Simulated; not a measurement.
# GaCo2Hf, a composed functional: a self-consistent calculation at fixed positions

Program: an electronic-structure code (development build), plane waves with its own PAW datasets. The cell is a crystal's, with a point defect. It was generated, and needn't be a real material.

## Input

Lengths are in Å, energies in eV and positions fractional. Keys for the starting density, mixing and convergence are left out.

```yaml
crystal:
  lattice:
    - [-0.033391, 3.119947, 3.037104]
    - [3.057997, -0.014403, 3.018115]
    - [3.080347, 3.123309, -0.036753]
  atoms:
    - { symbol: Ga, position: [0.964912, 0.006198, 0.975339] }
    - { symbol: Co, position: [0.308328, 0.218208, 0.179468], spin: 3.0 }
    - { symbol: Hf, position: [0.671982, 0.743641, 0.782893] }
    - { symbol: Co, position: [0.482911, 0.538803, 0.507675], spin: 3.0 }
kpoints:
  mp_grid: { grid: [5, 5, 5], shift: [0, 0, 0] }
magnetization:
  spin_polarized: true
scf:
  occupations: { method: fermi_dirac, width: 0.0662 }
hamiltonian:
  pseudopotentials: { kind: paw }
  xc: { exchange: pbe, correlation: pbe, exx: { coeff: 0.268 } }
basis:
  ecutwfc: 420
```

## Result

- Free energy: -29751.5114 eV per cell, -7437.8778 eV per atom (its zero depends on the PAW datasets)
- Energy extrapolated to zero smearing: -29751.5105 eV per cell
- Valence electrons: 73
- k-points at the start of the run: 63
- Spin: collinear
- Total spin moment of the cell: about 3.4 μB

Electrons near each atom are the smooth valence density's integral over a sphere (radii in Å: Ga 1.40, Co 1.39, Hf 1.40). The spheres may overlap, only waves up to 11 Å⁻¹ are summed, and the values aren't ionic charges. The spin moments are the program's own, from other spheres that don't overlap.

| Atom | Electrons | Spin moment, μB |
|---|---|---|
| Ga 1 | 12.51 | 0.00 |
| Co 2 | 16.70 | 1.87 |
| Hf 3 | 24.23 | -0.12 |
| Co 4 | 16.79 | 1.87 |

Long-wave Fourier components of the smooth valence density, as the integral over the cell of the density times exp(-iG·r), in electrons:

| h k l | d, Å | Re | Im |
|---|---|---|---|
| 0 0 1 | 3.588 | 6.11 | 8.76 |
| 1 0 0 | 3.583 | -17.9 | 4.97 |
| 0 1 0 | 3.553 | -1.34 | 8.77 |
| 1 1 1 | 3.531 | -1.60 | 0.72 |
| 1 0 1 | 3.129 | -8.45 | -1.80 |
| 0 1 1 | 3.086 | -6.19 | -7.37 |
| 1 1 0 | 3.046 | -6.00 | -6.86 |
| 1 -1 0 | 2.201 | 37.7 | 5.76 |
| 1 1 2 | 2.193 | 37.5 | 9.48 |
| 0 1 -1 | 2.189 | 40.3 | -2.68 |
| 1 0 -1 | 2.188 | 34.9 | 3.20 |
| 2 1 1 | 2.176 | 35.7 | 11.7 |
| 1 2 1 | 2.148 | 37.4 | 7.20 |
| 1 0 2 | 1.884 | -7.00 | -0.10 |

This state isn't known to be the ground state.
